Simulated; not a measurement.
# Ir3ScB, a composed functional: a self-consistent calculation at fixed positions

Program: an electronic-structure code (development build), plane waves with its own PAW datasets. The cell is strained, with displaced atoms. It was generated, and needn't be a real material.

## Input

Lengths are in Å, energies in eV and positions fractional. Keys for the starting density, mixing and convergence are left out.

```yaml
crystal:
  lattice:
    - [4.010261, -0.04013, -0.02122]
    - [-0.04013, 4.059366, -0.055589]
    - [-0.02122, -0.055589, 3.993932]
  atoms:
    - { symbol: Ir, position: [0.008797, 0.500158, 0.512369], spin: 1.0 }
    - { symbol: Ir, position: [0.502619, 0.010543, 0.499298], spin: 1.0 }
    - { symbol: Ir, position: [0.502287, 0.499763, 0.002132], spin: 1.0 }
    - { symbol: Sc, position: [0.995759, 0.021424, 0.999571] }
    - { symbol: B, position: [0.50596, 0.503397, 0.488314] }
kpoints:
  mp_grid: { grid: [3, 3, 3], shift: [0, 0, 0] }
magnetization:
  spin_polarized: true
scf:
  occupations: { method: fermi_dirac, width: 0.1078 }
hamiltonian:
  pseudopotentials: { kind: paw }
  xc:
    exchange: pbe
    correlation: pbe
    exx: { coeff: 0.323, omega: 0.115 }
basis:
  ecutwfc: 420
```

## Result

The hybrid ran on the mesh above. Its free energy and density were then corrected to a 5×5×5 mesh, by adding the change that a PBE run showed between the two meshes.

- Free energy: -38108.4689 eV per cell, -7621.6938 eV per atom (its zero depends on the PAW datasets)
- Valence electrons: 65
- k-points at the start of the run: 14
- Spin: collinear
- Total spin moment of the cell: about 0.0 μB

Electrons near each atom are the smooth valence density's integral over a sphere (radii in Å: Ir 1.40, Sc 1.40, B 1.15). The spheres may overlap, only waves up to 11 Å⁻¹ are summed, and the values aren't ionic charges. The spin moments are the program's own, from other spheres that don't overlap.

| Atom | Electrons | Spin moment, μB |
|---|---|---|
| Ir 1 | 16.49 | 0.01 |
| Ir 2 | 16.45 | 0.02 |
| Ir 3 | 16.52 | 0.01 |
| Sc 4 | 9.71 | 0.00 |
| B 5 | 4.29 | 0.00 |

Long-wave Fourier components of the smooth valence density, as its integral over the cell times exp(-iG·r), in electrons:

| h k l | d, Å | Re | Im |
|---|---|---|---|
| 0 1 0 | 4.058 | -6.77 | -1.87 |
| 1 0 0 | 4.010 | -6.62 | -0.03 |
| 0 0 1 | 3.993 | -6.54 | 0.62 |
| 0 1 -1 | 2.886 | -2.38 | 0.29 |
| 1 -1 0 | 2.881 | -2.36 | 0.85 |
| 1 0 -1 | 2.845 | -2.28 | -0.41 |
| 1 1 0 | 2.824 | -2.25 | 0.47 |
| 1 0 1 | 2.814 | -2.16 | 1.63 |
| 0 1 1 | 2.807 | -2.31 | -0.74 |
| 1 -1 1 | 2.349 | 26.0 | -0.05 |
| 1 1 -1 | 2.335 | 25.9 | -0.90 |
| 1 -1 -1 | 2.323 | 25.7 | 1.34 |
| 1 1 1 | 2.276 | 24.9 | -2.21 |
| 0 2 0 | 2.029 | 21.9 | -1.88 |

This state isn't known to be the ground state.
